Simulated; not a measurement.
# Cl8SbI3, PBE: a self-consistent calculation at fixed positions

Program: an electronic-structure code (development build), plane waves with its own PAW datasets. The cell is a slab in vacuum. It was generated, and needn't be a real material.

## Input

Lengths are in Å, energies in eV and positions fractional. Keys for the starting density, mixing and convergence are left out.

```yaml
crystal:
  lattice:
    - [7.706438, 0.0, 0.0]
    - [-0.849355, -9.06279, 0.0]
    - [0.0, 0.0, 23.02253805]
  atoms:
    - { symbol: Cl, position: [0.918845, 0.193955, 0.40061814] }
    - { symbol: Cl, position: [0.119689, 0.50723, 0.52861315] }
    - { symbol: Cl, position: [0.5234, 0.06063, 0.48680926] }
    - { symbol: Cl, position: [0.520041, 0.652057, 0.44078956] }
    - { symbol: Cl, position: [0.380513, 0.334692, 0.58258394] }
    - { symbol: Cl, position: [0.586609, 0.857931, 0.58884886] }
    - { symbol: Sb, position: [0.527045, 0.122603, 0.58357765] }
    - { symbol: I, position: [0.995524, 0.845212, 0.47615214] }
    - { symbol: I, position: [0.154848, 0.129962, 0.44599618] }
    - { symbol: I, position: [0.825182, 0.5683, 0.48837132] }
    - { symbol: Cl, position: [0.189871, 0.037836, 0.59938186] }
    - { symbol: Cl, position: [0.777753, 0.164007, 0.56560456] }
kpoints:
  mp_grid: { grid: [3, 2, 1], shift: [0.5, 0.5, 0.0] }
magnetization:
  spin_polarized: false
scf:
  occupations: { method: fermi_dirac }
hamiltonian:
  pseudopotentials: { kind: paw }
  xc: pbe
basis:
  ecutwfc: 420
```

## Result

- Free energy: -37659.3933 eV per cell, -3138.2828 eV per atom (its zero depends on the PAW datasets)
- Energy extrapolated to zero smearing: -37659.3262 eV per cell
- Valence electrons: 122
- k-points at the start of the run: 3
- Spin: not polarised

Electrons near each atom are the smooth valence density's integral over a sphere (radii in Å: Cl 1.28, Sb 1.40, I 1.40). The spheres may overlap, only waves up to 11 Å⁻¹ are summed, and the values aren't ionic charges.

| Atom | Electrons |
|---|---|
| Cl 1 | 6.25 |
| Cl 2 | 6.10 |
| Cl 3 | 6.27 |
| Cl 4 | 6.05 |
| Cl 5 | 6.19 |
| Cl 6 | 6.14 |
| Sb 7 | 13.58 |
| I 8 | 15.02 |
| I 9 | 15.09 |
| I 10 | 14.91 |
| Cl 11 | 6.10 |
| Cl 12 | 6.54 |

Long-wave Fourier components of the smooth valence density, as the integral over the cell of the density times exp(-iG·r), in electrons:

| h k l | d, Å | Re | Im |
|---|---|---|---|
| 0 0 1 | 23.023 | -112 | 6.12 |
| 0 0 2 | 11.511 | 84.1 | -8.41 |
| 0 1 0 | 9.063 | 23.6 | -11.6 |
| 0 1 1 | 8.433 | -15.0 | 13.3 |
| 0 1 -1 | 8.433 | -24.3 | 3.23 |
| 0 0 3 | 7.674 | -48.9 | 4.85 |
| 1 0 0 | 7.673 | 8.82 | 3.23 |
| 1 0 1 | 7.279 | -9.92 | -18.6 |
| 1 0 -1 | 7.279 | -10.1 | 11.2 |
| 0 1 2 | 7.121 | 0.81 | -6.99 |
| 0 1 -2 | 7.121 | 18.0 | 7.77 |
| 1 0 2 | 6.385 | 14.0 | 30.1 |
| 1 0 -2 | 6.385 | 12.5 | -20.3 |
| 1 -1 0 | 6.146 | 8.77 | -19.7 |

This state isn't known to be the ground state.
